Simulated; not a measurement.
# Pb2Tl4Hf2S8, r2SCAN: a self-consistent calculation at fixed positions

Program: an electronic-structure code (development build), plane waves with its own PAW datasets. The cell is a known structure type with other elements put in, at an estimated volume. It was generated, and needn't be a real material.

## Input

Lengths are in Å, energies in eV and positions fractional. Keys for the starting density, mixing and convergence are left out.

```yaml
crystal:
  lattice:
    - [0.0, 8.275803, 0.0]
    - [7.785642, -4.137901, 0.0]
    - [2.224986, 0.0, -6.427903]
  atoms:
    - { symbol: Pb, position: [0.62385, 0.0, 0.75] }
    - { symbol: Pb, position: [0.37615, 0.0, 0.25] }
    - { symbol: Tl, position: [0.62381, 0.4984, 0.76771] }
    - { symbol: Tl, position: [0.12541, 0.5016, 0.73229] }
    - { symbol: Tl, position: [0.37619, 0.5016, 0.23229] }
    - { symbol: Tl, position: [0.87459, 0.4984, 0.26771] }
    - { symbol: Hf, position: [0.1226, 0.0, 0.75] }
    - { symbol: Hf, position: [0.8774, 0.0, 0.25] }
    - { symbol: S, position: [0.2008, 0.1932, 0.9984] }
    - { symbol: S, position: [0.0076, 0.8068, 0.5016] }
    - { symbol: S, position: [0.7992, 0.8068, 0.0016] }
    - { symbol: S, position: [0.9924, 0.1932, 0.4984] }
    - { symbol: S, position: [0.4457, 0.2132, 0.5359] }
    - { symbol: S, position: [0.2325, 0.7868, 0.9641] }
    - { symbol: S, position: [0.5543, 0.7868, 0.4641] }
    - { symbol: S, position: [0.7675, 0.2132, 0.0359] }
kpoints:
  mp_grid: { grid: [3, 3, 3], shift: [0.0, 0.5, 0.0] }
magnetization:
  spin_polarized: false
scf:
  occupations: { method: fermi_dirac }
  lower_state_search: "off"
hamiltonian:
  pseudopotentials: { kind: paw }
  xc: r2scan
basis:
  ecutwfc: 500
```

## Result

- Free energy: -108405.5669 eV per cell, -6775.3479 eV per atom (its zero depends on the PAW datasets)
- Energy extrapolated to zero smearing: -108405.5668 eV per cell
- Valence electrons: 180
- k-points at the start of the run: 10
- Spin: not polarised

Electrons near each atom are the smooth valence density's integral over a sphere (radii in Å: Pb 1.40, Tl 1.40, Hf 1.40, S 1.32). The spheres may overlap, only waves up to 11 Å⁻¹ are summed, and the values aren't ionic charges.

| Atom | Electrons |
|---|---|
| Pb 1 | 11.85 |
| Pb 2 | 11.85 |
| Tl 3 | 11.16 |
| Tl 4 | 11.16 |
| Tl 5 | 11.16 |
| Tl 6 | 11.16 |
| Hf 7 | 23.79 |
| Hf 8 | 23.79 |
| S 9 | 5.38 |
| S 10 | 5.38 |
| S 11 | 5.38 |
| S 12 | 5.38 |
| S 13 | 5.33 |
| S 14 | 5.33 |
| S 15 | 5.33 |
| S 16 | 5.33 |

Long-wave Fourier components of the smooth valence density, as its integral over the cell times exp(-iG·r), in electrons:

| h k l | d, Å | Re | Im |
|---|---|---|---|
| 0 1 0 | 7.357 | 38.8 | 0.00 |
| 1 0 0 | 7.213 | 21.5 | 0.00 |
| 1 -1 0 | 7.213 | 21.5 | 0.00 |
| 1 0 1 | 5.234 | 18.4 | 0.00 |
| 1 -1 -1 | 5.234 | -18.4 | 0.00 |
| 1 0 -1 | 4.457 | -18.0 | 0.00 |
| 1 -1 1 | 4.457 | 18.0 | 0.00 |
| 1 1 0 | 4.220 | 16.5 | 0.00 |
| 1 -2 0 | 4.220 | 16.5 | 0.00 |
| 2 -1 0 | 4.138 | -1.57 | 0.00 |
| 1 1 1 | 4.096 | 18.5 | 0.00 |
| 1 -2 -1 | 4.096 | -18.5 | 0.00 |
| 0 2 0 | 3.679 | 66.3 | 0.00 |
| 2 0 0 | 3.607 | 1.39 | 0.00 |

This state isn't known to be the ground state.
